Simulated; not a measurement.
# La4F4O4, LDA: a self-consistent calculation at fixed positions

Program: an electronic-structure code (development build), plane waves with its own PAW datasets. The cell is strained, with displaced atoms. It was generated, and needn't be a real material.

## Input

Lengths are in Å, energies in eV and positions fractional. Keys for the starting density, mixing and convergence are left out.

```yaml
crystal:
  lattice:
    - [3.948627, -0.05209, -5.764948]
    - [0.059406, 4.125566, 0.078124]
    - [4.166636, 0.170902, 5.917705]
  atoms:
    - { symbol: La, position: [0.360197, 0.984924, 0.116775] }
    - { symbol: La, position: [0.837949, 0.96141, 0.624008] }
    - { symbol: La, position: [0.388191, 0.465637, 0.604293] }
    - { symbol: La, position: [0.854526, 0.534144, 0.111371] }
    - { symbol: F, position: [0.229085, 0.971605, 0.750212] }
    - { symbol: F, position: [0.749975, 0.028319, 0.237915] }
    - { symbol: F, position: [0.032281, 0.471783, 0.510953] }
    - { symbol: F, position: [0.543034, 0.502867, 0.029253] }
    - { symbol: O, position: [0.965494, 0.99713, 0.987381] }
    - { symbol: O, position: [0.478551, 0.03006, 0.482182] }
    - { symbol: O, position: [0.288534, 0.459288, 0.263753] }
    - { symbol: O, position: [0.740997, 0.521595, 0.730501] }
kpoints:
  mp_grid: { grid: [3, 5, 3], shift: [0.5, 0.5, 0.5] }
magnetization:
  spin_polarized: false
scf:
  occupations: { method: fermi_dirac }
  lower_state_search: "off"
hamiltonian:
  pseudopotentials: { kind: paw }
  xc: lda
basis:
  ecutwfc: 420
```

## Result

- Free energy: -29723.4405 eV per cell, -2476.9534 eV per atom (its zero depends on the PAW datasets)
- Energy extrapolated to zero smearing: -29723.4405 eV per cell
- Valence electrons: 96
- k-points at the start of the run: 23
- Spin: not polarised

Electrons near each atom are the smooth valence density's integral over a sphere (radii in Å: La 1.40, F 0.96, O 0.95). The spheres may overlap, only waves up to 11 Å⁻¹ are summed, and the values aren't ionic charges.

| Atom | Electrons |
|---|---|
| La 1 | 8.18 |
| La 2 | 8.34 |
| La 3 | 8.36 |
| La 4 | 8.36 |
| F 5 | 6.68 |
| F 6 | 6.71 |
| F 7 | 6.69 |
| F 8 | 6.77 |
| O 9 | 5.61 |
| O 10 | 5.67 |
| O 11 | 5.61 |
| O 12 | 5.70 |

Long-wave Fourier components of the smooth valence density, as its integral over the cell times exp(-iG·r), in electrons:

| h k l | d, Å | Re | Im |
|---|---|---|---|
| 0 0 1 | 6.777 | -0.84 | -0.94 |
| 1 0 0 | 6.548 | -2.98 | 3.01 |
| 1 0 -1 | 5.835 | 0.20 | 0.78 |
| 0 1 0 | 4.122 | 0.11 | -0.46 |
| 1 0 1 | 4.054 | 0.95 | 8.56 |
| 0 1 1 | 3.594 | -1.25 | 4.12 |
| 1 0 -2 | 3.559 | -4.26 | -1.91 |
| 1 1 0 | 3.491 | -0.07 | 1.53 |
| 1 -1 0 | 3.486 | 4.73 | -2.65 |
| 2 0 -1 | 3.458 | -5.15 | 0.97 |
| 0 1 -1 | 3.453 | 5.18 | 2.58 |
| 1 -1 -1 | 3.427 | -1.14 | -18.6 |
| 0 0 2 | 3.388 | 2.29 | -21.7 |
| 1 1 -1 | 3.309 | 2.36 | -18.6 |

This state isn't known to be the ground state.
